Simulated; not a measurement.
# Rh2Cl8K2, r2SCAN: a self-consistent calculation at fixed positions

Program: an electronic-structure code (development build), plane waves with its own PAW datasets. The cell is a known structure type with other elements put in, at an estimated volume. It was generated, and needn't be a real material.

## Input

Lengths are in Å, energies in eV and positions fractional. Keys for the starting density, mixing and convergence are left out.

```yaml
crystal:
  lattice:
    - [0.0, 6.60085, 0.0]
    - [6.60085, 0.0, 0.0]
    - [3.300425, 3.300425, -7.339758]
  atoms:
    - { symbol: Rh, position: [0.375, 0.125, 0.75] }
    - { symbol: Rh, position: [0.625, 0.875, 0.25] }
    - { symbol: Cl, position: [0.7084, 0.3717, 0.5796] }
    - { symbol: Cl, position: [0.8717, 0.712, 0.0796] }
    - { symbol: Cl, position: [0.212, 0.0487, 0.5796] }
    - { symbol: Cl, position: [0.5487, 0.2084, 0.0796] }
    - { symbol: Cl, position: [0.2916, 0.6283, 0.4204] }
    - { symbol: Cl, position: [0.1283, 0.288, 0.9204] }
    - { symbol: Cl, position: [0.788, 0.9513, 0.4204] }
    - { symbol: Cl, position: [0.4513, 0.7916, 0.9204] }
    - { symbol: K, position: [0.875, 0.625, 0.75] }
    - { symbol: K, position: [0.125, 0.375, 0.25] }
kpoints:
  mp_grid: { grid: [3, 3, 3], shift: [0.0, 0.0, 0.0] }
magnetization:
  spin_polarized: false
scf:
  occupations: { method: fermi_dirac }
  lower_state_search: "off"
hamiltonian:
  pseudopotentials: { kind: paw }
  xc: r2scan
basis:
  ecutwfc: 500
```

## Result

- Free energy: -24594.3531 eV per cell, -2049.5294 eV per atom (its zero depends on the PAW datasets)
- Energy extrapolated to zero smearing: -24594.0913 eV per cell
- Valence electrons: 108
- k-points at the start of the run: 6
- Spin: not polarised

Electrons near each atom are the smooth valence density's integral over a sphere (radii in Å: Rh 1.40, Cl 1.28, K 1.40). The spheres may overlap, only waves up to 11 Å⁻¹ are summed, and the values aren't ionic charges.

| Atom | Electrons |
|---|---|
| Rh 1 | 16.03 |
| Rh 2 | 16.03 |
| Cl 3 | 6.20 |
| Cl 4 | 6.20 |
| Cl 5 | 6.20 |
| Cl 6 | 6.20 |
| Cl 7 | 6.20 |
| Cl 8 | 6.20 |
| Cl 9 | 6.20 |
| Cl 10 | 6.20 |
| K 11 | 7.85 |
| K 12 | 7.85 |

Long-wave Fourier components of the smooth valence density, as its integral over the cell times exp(-iG·r), in electrons:

| h k l | d, Å | Re | Im |
|---|---|---|---|
| 0 1 0 | 6.020 | 13.8 | 0.00 |
| 0 1 1 | 6.020 | 13.8 | 0.00 |
| 1 0 0 | 6.020 | -13.8 | 0.00 |
| 1 0 1 | 6.020 | 13.8 | 0.00 |
| 1 1 0 | 3.939 | -37.5 | 0.00 |
| 1 1 2 | 3.939 | 37.5 | 0.00 |
| 1 -1 1 | 3.939 | 37.5 | 0.00 |
| 1 -1 -1 | 3.939 | -37.5 | 0.00 |
| 0 1 2 | 3.931 | -15.6 | 0.00 |
| 0 1 -1 | 3.931 | -15.6 | 0.00 |
| 1 0 2 | 3.931 | 15.6 | 0.00 |
| 1 0 -1 | 3.931 | -15.6 | 0.00 |
| 0 0 2 | 3.670 | -17.1 | 0.00 |
| 0 2 1 | 3.300 | 11.0 | 0.00 |

This state isn't known to be the ground state.
